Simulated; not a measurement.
# Tl2Mn4Al2, PBE with spin-orbit coupling: a self-consistent calculation at fixed positions

Program: an electronic-structure code (development build), plane waves with its own PAW datasets. The cell is a known structure type with other elements put in, at an estimated volume. It was generated, and needn't be a real material.

## Input

Lengths are in Å, energies in eV and positions fractional. Keys for the starting density, mixing and convergence are left out.

```yaml
crystal:
  lattice:
    - [0.0, 0.0, 5.824172]
    - [3.743585, -3.743585, 2.912086]
    - [3.743585, 3.743585, -2.912086]
  atoms:
    - { symbol: Tl, position: [0.25, 0.0, 0.0] }
    - { symbol: Tl, position: [0.75, 0.0, 0.0] }
    - { symbol: Mn, position: [0.6667, 0.5, 0.8334] }
    - { symbol: Mn, position: [0.1667, 0.1666, 0.5] }
    - { symbol: Mn, position: [0.3333, 0.5, 0.1666] }
    - { symbol: Mn, position: [0.8333, 0.8334, 0.5] }
    - { symbol: Al, position: [0.75, 0.5, 0.5] }
    - { symbol: Al, position: [0.25, 0.5, 0.5] }
kpoints:
  mp_grid: { grid: [4, 4, 4], shift: [0.0, 0.0, 0.0] }
magnetization:
  noncollinear: true
  spin_orbit: true
scf:
  occupations: { method: fermi_dirac }
hamiltonian:
  pseudopotentials: { kind: paw_fr }
  xc: pbe
basis:
  ecutwfc: 420
```

## Result

- Free energy: -39618.5253 eV per cell, -4952.3157 eV per atom (its zero depends on the PAW datasets)
- Energy extrapolated to zero smearing: -39618.1090 eV per cell
- Valence electrons: 92
- k-points at the start of the run: 64 (the crystal's symmetry wasn't imposed)
- Spin: spinor wavefunctions, with every site's spin moment under 0.01 μB

Electrons near each atom are the smooth valence density's integral over a sphere (radii in Å: Tl 1.40, Mn 1.40, Al 1.40). The spheres may overlap, only waves up to 11 Å⁻¹ are summed, and the values aren't ionic charges.

| Atom | Electrons |
|---|---|
| Tl 1 | 11.31 |
| Tl 2 | 11.31 |
| Mn 3 | 14.23 |
| Mn 4 | 14.23 |
| Mn 5 | 14.23 |
| Mn 6 | 14.23 |
| Al 7 | 2.64 |
| Al 8 | 2.64 |

Long-wave Fourier components of the smooth valence density, as its integral over the cell times exp(-iG·r), in electrons:

| h k l | d, Å | Re | Im |
|---|---|---|---|
| 0 0 1 | 5.294 | 3.81 | 0.00 |
| 0 1 0 | 5.294 | 3.81 | 0.00 |
| 0 1 1 | 3.744 | -4.14 | 0.00 |
| 0 1 -1 | 3.744 | -4.14 | 0.00 |
| 2 1 -1 | 2.912 | 26.4 | 0.00 |
| 1 2 0 | 2.903 | -30.5 | 0.00 |
| 1 -1 -1 | 2.903 | -30.5 | 0.00 |
| 1 0 1 | 2.903 | -30.5 | 0.00 |
| 1 0 -2 | 2.903 | 30.5 | 0.00 |
| 1 1 1 | 2.903 | 30.5 | 0.00 |
| 1 1 -2 | 2.903 | -30.5 | 0.00 |
| 1 2 -1 | 2.903 | 30.5 | 0.00 |
| 1 -1 0 | 2.903 | 30.5 | 0.00 |
| 0 0 2 | 2.647 | 21.9 | 0.00 |

This state isn't known to be the ground state.
